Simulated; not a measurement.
# Ir8P4Co, r2SCAN: a self-consistent calculation at fixed positions

Program: an electronic-structure code (development build), plane waves with its own PAW datasets. The cell is a crystal's, with a point defect. It was generated, and needn't be a real material.

## Input

Lengths are in Å, energies in eV and positions fractional. Keys for the starting density, mixing and convergence are left out.

```yaml
crystal:
  lattice:
    - [-5.467537, -0.034035, 0.090964]
    - [-0.090964, 0.136488, 5.713703]
    - [2.722321, 5.743771, 2.947857]
  atoms:
    - { symbol: Ir, position: [0.883202, 0.122491, 0.249753] }
    - { symbol: Ir, position: [0.368939, 0.62186, 0.25587] }
    - { symbol: Ir, position: [0.625109, 0.877094, 0.758804] }
    - { symbol: Ir, position: [0.130373, 0.368751, 0.747778] }
    - { symbol: Ir, position: [0.615776, 0.37675, 0.739724] }
    - { symbol: Ir, position: [0.140216, 0.876112, 0.748474] }
    - { symbol: Ir, position: [0.861628, 0.629101, 0.242352] }
    - { symbol: Ir, position: [0.374922, 0.127448, 0.241797] }
    - { symbol: P, position: [0.015577, 0.987636, 0.015572] }
    - { symbol: P, position: [0.507639, 0.490985, 0.004165] }
    - { symbol: P, position: [0.742322, 0.735367, 0.510667] }
    - { symbol: P, position: [0.241059, 0.250761, 0.486001] }
    - { symbol: Co, position: [0.766318, 0.182893, 0.485829] }
kpoints:
  mp_grid: { grid: [4, 4, 3], shift: [0.5, 0.0, 0.5] }
magnetization:
  spin_polarized: false
scf:
  occupations: { method: fermi_dirac, width: 0.0914 }
  lower_state_search: "off"
hamiltonian:
  pseudopotentials: { kind: paw }
  xc: r2scan
total_charge: 1
basis:
  ecutwfc: 500
```

## Result

- Free energy: -103780.2759 eV per cell, -7983.0981 eV per atom (its zero depends on the PAW datasets)
- Energy extrapolated to zero smearing: -103780.1966 eV per cell
- Valence electrons: 172
- k-points at the start of the run: 24
- Spin: not polarised

Electrons near each atom are the smooth valence density's integral over a sphere (radii in Å: Ir 1.40, P 1.39, Co 1.39). The spheres may overlap, only waves up to 11 Å⁻¹ are summed, and the values aren't ionic charges.

| Atom | Electrons |
|---|---|
| Ir 1 | 16.52 |
| Ir 2 | 16.36 |
| Ir 3 | 16.32 |
| Ir 4 | 16.22 |
| Ir 5 | 16.24 |
| Ir 6 | 16.43 |
| Ir 7 | 16.30 |
| Ir 8 | 16.40 |
| P 9 | 5.56 |
| P 10 | 5.57 |
| P 11 | 5.48 |
| P 12 | 5.65 |
| Co 13 | 18.16 |

Long-wave Fourier components of the smooth valence density, as its integral over the cell times exp(-iG·r), in electrons:

| h k l | d, Å | Re | Im |
|---|---|---|---|
| 0 0 1 | 5.653 | -14.9 | -1.87 |
| 0 1 1 | 5.196 | -5.43 | 14.3 |
| 0 1 0 | 4.998 | 6.36 | -14.1 |
| 1 0 -1 | 4.947 | -3.89 | -12.2 |
| 1 0 0 | 4.895 | -0.27 | 12.9 |
| 1 1 0 | 4.014 | 13.4 | 3.04 |
| 1 -1 -1 | 3.883 | 11.5 | -7.14 |
| 1 1 1 | 3.311 | -6.34 | -5.26 |
| 1 -1 -2 | 3.266 | 1.12 | 8.49 |
| 1 1 -1 | 3.236 | -7.88 | -2.42 |
| 0 1 2 | 3.217 | 4.89 | -9.42 |
| 1 -1 0 | 3.139 | -1.59 | 6.06 |
| 1 0 -2 | 3.122 | 3.94 | 14.6 |
| 1 0 1 | 3.083 | 0.94 | -14.0 |

This state isn't known to be the ground state.
